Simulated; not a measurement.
# CdFeLi2S4, r2SCAN: a self-consistent calculation at fixed positions

Program: an electronic-structure code (development build), plane waves with its own PAW datasets. The cell is a known structure type with other elements put in, at an estimated volume. It was generated, and needn't be a real material.

## Input

Lengths are in Å, energies in eV and positions fractional. Keys for the starting density, mixing and convergence are left out.

```yaml
crystal:
  lattice:
    - [4.29565869, 4.35998736, 0.0]
    - [4.29565869, -4.35998736, 0.0]
    - [4.30223033, 0.0, -4.32784092]
  atoms:
    - { symbol: Cd, position: [0.0054, 0.9946, 0.5] }
    - { symbol: Fe, position: [0.25505, 0.74495, 0.0] }
    - { symbol: Li, position: [0.7966, 0.2034, 0.0] }
    - { symbol: Li, position: [0.5373, 0.4627, 0.5] }
    - { symbol: S, position: [0.6156, 0.8502, 0.9741] }
    - { symbol: S, position: [0.1498, 0.3844, 0.0259] }
    - { symbol: S, position: [0.3335, 0.0803, 0.5618] }
    - { symbol: S, position: [0.9197, 0.6665, 0.4382] }
kpoints:
  mp_grid: { grid: [4, 4, 4], shift: [0.5, 0.5, 0.5] }
magnetization:
  spin_polarized: true
scf:
  occupations: { method: fermi_dirac }
hamiltonian:
  pseudopotentials: { kind: paw }
  xc: r2scan
basis:
  ecutwfc: 500
```

## Result

- Free energy: -16793.2292 eV per cell, -2099.1536 eV per atom (its zero depends on the PAW datasets)
- Energy extrapolated to zero smearing: -16793.1956 eV per cell
- Valence electrons: 66
- k-points at the start of the run: 20
- Spin: collinear
- Total spin moment of the cell: about 4.0 μB

Electrons near each atom are the smooth valence density's integral over a sphere (radii in Å: Cd 1.40, Fe 1.40, Li 1.40, S 1.32). The spheres may overlap, only waves up to 11 Å⁻¹ are summed, and the values aren't ionic charges. The spin moments are the program's own, from other spheres that don't overlap.

| Atom | Electrons | Spin moment, μB |
|---|---|---|
| Cd 1 | 19.20 | 0.01 |
| Fe 2 | 15.82 | 3.23 |
| Li 3 | 2.49 | 0.02 |
| Li 4 | 2.70 | 0.01 |
| S 5 | 5.47 | 0.06 |
| S 6 | 5.47 | 0.06 |
| S 7 | 5.47 | 0.06 |
| S 8 | 5.47 | 0.06 |

Long-wave Fourier components of the smooth valence density, as its integral over the cell times exp(-iG·r), in electrons:

| h k l | d, Å | Re | Im |
|---|---|---|---|
| 0 1 1 | 5.000 | -15.5 | 13.9 |
| 1 0 1 | 5.000 | -15.5 | -13.9 |
| 0 1 0 | 4.995 | 15.9 | 14.0 |
| 1 0 0 | 4.995 | 15.9 | -14.0 |
| 1 -1 0 | 4.360 | 3.73 | -0.09 |
| 0 0 1 | 4.328 | -2.49 | 0.00 |
| 1 1 1 | 4.296 | -2.51 | 0.00 |
| 1 -1 1 | 3.071 | -27.5 | 14.0 |
| 1 -1 -1 | 3.071 | -27.5 | 14.0 |
| 0 2 1 | 3.060 | -28.7 | 7.04 |
| 2 0 1 | 3.060 | -28.7 | -7.04 |
| 1 1 2 | 3.051 | 18.6 | 0.00 |
| 1 1 0 | 3.046 | 18.6 | 0.00 |
| 2 -1 1 | 2.624 | -10.8 | 8.10 |

This state isn't known to be the ground state.
